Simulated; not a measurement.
# Bi2IO4Lu, PBE: a self-consistent calculation at fixed positions

Program: an electronic-structure code (development build), plane waves with its own PAW datasets. The cell is strained, with displaced atoms. It was generated, and needn't be a real material.

## Input

Lengths are in Å, energies in eV and positions fractional. Keys for the starting density, mixing and convergence are left out.

```yaml
crystal:
  lattice:
    - [3.669604, 0.042029, -0.018641]
    - [0.042029, 3.827491, -0.088037]
    - [-0.045956, -0.217041, 9.69469]
  atoms:
    - { symbol: Bi, position: [0.499365, 0.498256, 0.747667] }
    - { symbol: Bi, position: [0.499873, 0.495921, 0.258757] }
    - { symbol: I, position: [0.0009, 0.020237, 0.506677] }
    - { symbol: O, position: [0.495708, 0.01536, 0.866038] }
    - { symbol: O, position: [0.990042, 0.511967, 0.852087] }
    - { symbol: O, position: [0.526636, 0.990418, 0.142012] }
    - { symbol: O, position: [0.99386, 0.512092, 0.139736] }
    - { symbol: Lu, position: [0.002635, 0.99607, 0.000485] }
kpoints:
  mp_grid: { grid: [5, 5, 2], shift: [0.5, 0.5, 0.0] }
magnetization:
  spin_polarized: false
scf:
  occupations: { method: fermi_dirac }
  lower_state_search: "off"
hamiltonian:
  pseudopotentials: { kind: paw }
  xc: pbe
total_charge: -2
basis:
  ecutwfc: 420
```

## Result

- Free energy: -49283.6953 eV per cell, -6160.4619 eV per atom (its zero depends on the PAW datasets)
- Energy extrapolated to zero smearing: -49283.6449 eV per cell
- Valence electrons: 98
- k-points at the start of the run: 26
- Spin: not polarised

Electrons near each atom are the smooth valence density's integral over a sphere (radii in Å: Bi 1.40, I 1.40, O 0.95, Lu 1.40). The spheres may overlap, only waves up to 11 Å⁻¹ are summed, and the values aren't ionic charges.

| Atom | Electrons |
|---|---|
| Bi 1 | 13.18 |
| Bi 2 | 13.09 |
| I 3 | 15.29 |
| O 4 | 5.80 |
| O 5 | 5.84 |
| O 6 | 5.78 |
| O 7 | 5.79 |
| Lu 8 | 23.21 |

Long-wave Fourier components of the smooth valence density, as its integral over the cell times exp(-iG·r), in electrons:

| h k l | d, Å | Re | Im |
|---|---|---|---|
| 0 0 1 | 9.687 | 21.6 | 0.60 |
| 0 0 2 | 4.843 | 7.94 | -0.42 |
| 0 1 0 | 3.824 | 11.9 | -0.82 |
| 1 0 0 | 3.669 | 11.9 | 0.77 |
| 0 1 -1 | 3.613 | 7.87 | 2.19 |
| 0 1 1 | 3.503 | 8.83 | 2.35 |
| 1 0 -1 | 3.441 | 7.01 | -0.15 |
| 1 0 1 | 3.421 | 8.34 | 1.11 |
| 0 0 3 | 3.229 | -7.34 | 1.03 |
| 0 1 -2 | 3.070 | 43.8 | 0.70 |
| 0 1 2 | 2.937 | 43.5 | -2.13 |
| 1 0 -2 | 2.937 | 40.9 | 1.24 |
| 1 0 2 | 2.912 | 42.1 | -2.30 |
| 1 1 0 | 2.677 | 22.2 | 0.17 |

This state isn't known to be the ground state.
